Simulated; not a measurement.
# AgSb2F12, a composed functional: a self-consistent calculation at fixed positions

Program: an electronic-structure code (development build), plane waves with its own PAW datasets. The cell is strained, with displaced atoms. It was generated, and needn't be a real material.

## Input

Lengths are in Å, energies in eV and positions fractional. Keys for the starting density, mixing and convergence are left out.

```yaml
crystal:
  lattice:
    - [5.140327, -0.001765, 0.020647]
    - [2.247068, 4.869298, 0.029789]
    - [0.180442, 2.295434, 8.371503]
  atoms:
    - { symbol: Ag, position: [0.526976, 0.450839, 0.508921] }
    - { symbol: Sb, position: [0.697561, 0.039111, 0.230086] }
    - { symbol: Sb, position: [0.237744, 0.986352, 0.769382] }
    - { symbol: F, position: [0.347791, 0.195236, 0.248704] }
    - { symbol: F, position: [0.642069, 0.77864, 0.775798] }
    - { symbol: F, position: [0.784994, 0.254296, 0.361081] }
    - { symbol: F, position: [0.242121, 0.763225, 0.623359] }
    - { symbol: F, position: [0.678183, 0.776917, 0.140433] }
    - { symbol: F, position: [0.341454, 0.205905, 0.865565] }
    - { symbol: F, position: [0.776405, 0.242835, 0.059672] }
    - { symbol: F, position: [0.209497, 0.734853, 0.936671] }
    - { symbol: F, position: [0.679201, 0.79348, 0.413106] }
    - { symbol: F, position: [0.322911, 0.202577, 0.55643] }
    - { symbol: F, position: [0.14971, 0.772579, 0.27945] }
    - { symbol: F, position: [0.91223, 0.20513, 0.70957] }
kpoints:
  mp_grid: { grid: [4, 4, 2], shift: [0.0, 0.5, 0.0] }
magnetization:
  spin_polarized: false
scf:
  occupations: { method: gaussian, width: 0.0104 }
  lower_state_search: "off"
hamiltonian:
  pseudopotentials: { kind: paw }
  xc: { exchange: r2scan, correlation: pbe }
basis:
  ecutwfc: 500
```

## Result

- Free energy: -30312.8377 eV per cell, -2020.8558 eV per atom (its zero depends on the PAW datasets)
- Energy extrapolated to zero smearing: -30312.8377 eV per cell
- Valence electrons: 133
- k-points at the start of the run: 16
- Spin: not polarised

Electrons near each atom are the smooth valence density's integral over a sphere (radii in Å: Ag 1.40, Sb 1.40, F 0.96). The spheres may overlap, only waves up to 11 Å⁻¹ are summed, and the values aren't ionic charges.

| Atom | Electrons |
|---|---|
| Ag 1 | 18.00 |
| Sb 2 | 15.35 |
| Sb 3 | 15.51 |
| F 4 | 6.96 |
| F 5 | 6.79 |
| F 6 | 6.79 |
| F 7 | 6.79 |
| F 8 | 6.84 |
| F 9 | 6.81 |
| F 10 | 6.85 |
| F 11 | 6.85 |
| F 12 | 6.86 |
| F 13 | 6.78 |
| F 14 | 6.71 |
| F 15 | 7.06 |

Long-wave Fourier components of the smooth valence density, as the integral over the cell of the density times exp(-iG·r), in electrons:

| h k l | d, Å | Re | Im |
|---|---|---|---|
| 0 0 1 | 8.361 | -16.0 | -0.94 |
| 0 1 0 | 4.691 | 19.6 | -5.56 |
| 0 1 1 | 4.660 | 12.3 | 5.35 |
| 1 0 0 | 4.648 | -24.0 | 0.31 |
| 1 1 0 | 4.360 | 14.3 | -0.68 |
| 1 0 -1 | 4.233 | -15.1 | -4.33 |
| 0 0 2 | 4.180 | -15.6 | 1.07 |
| 1 1 1 | 4.152 | 14.8 | 4.37 |
| 1 0 1 | 3.910 | 41.5 | 3.37 |
| 0 1 -1 | 3.690 | 15.9 | 5.56 |
| 0 1 2 | 3.645 | -37.8 | -3.51 |
| 1 1 -1 | 3.632 | -35.7 | -3.20 |
| 1 1 2 | 3.296 | 16.4 | 0.81 |
| 1 0 -2 | 3.263 | -16.9 | 1.87 |

This state isn't known to be the ground state.
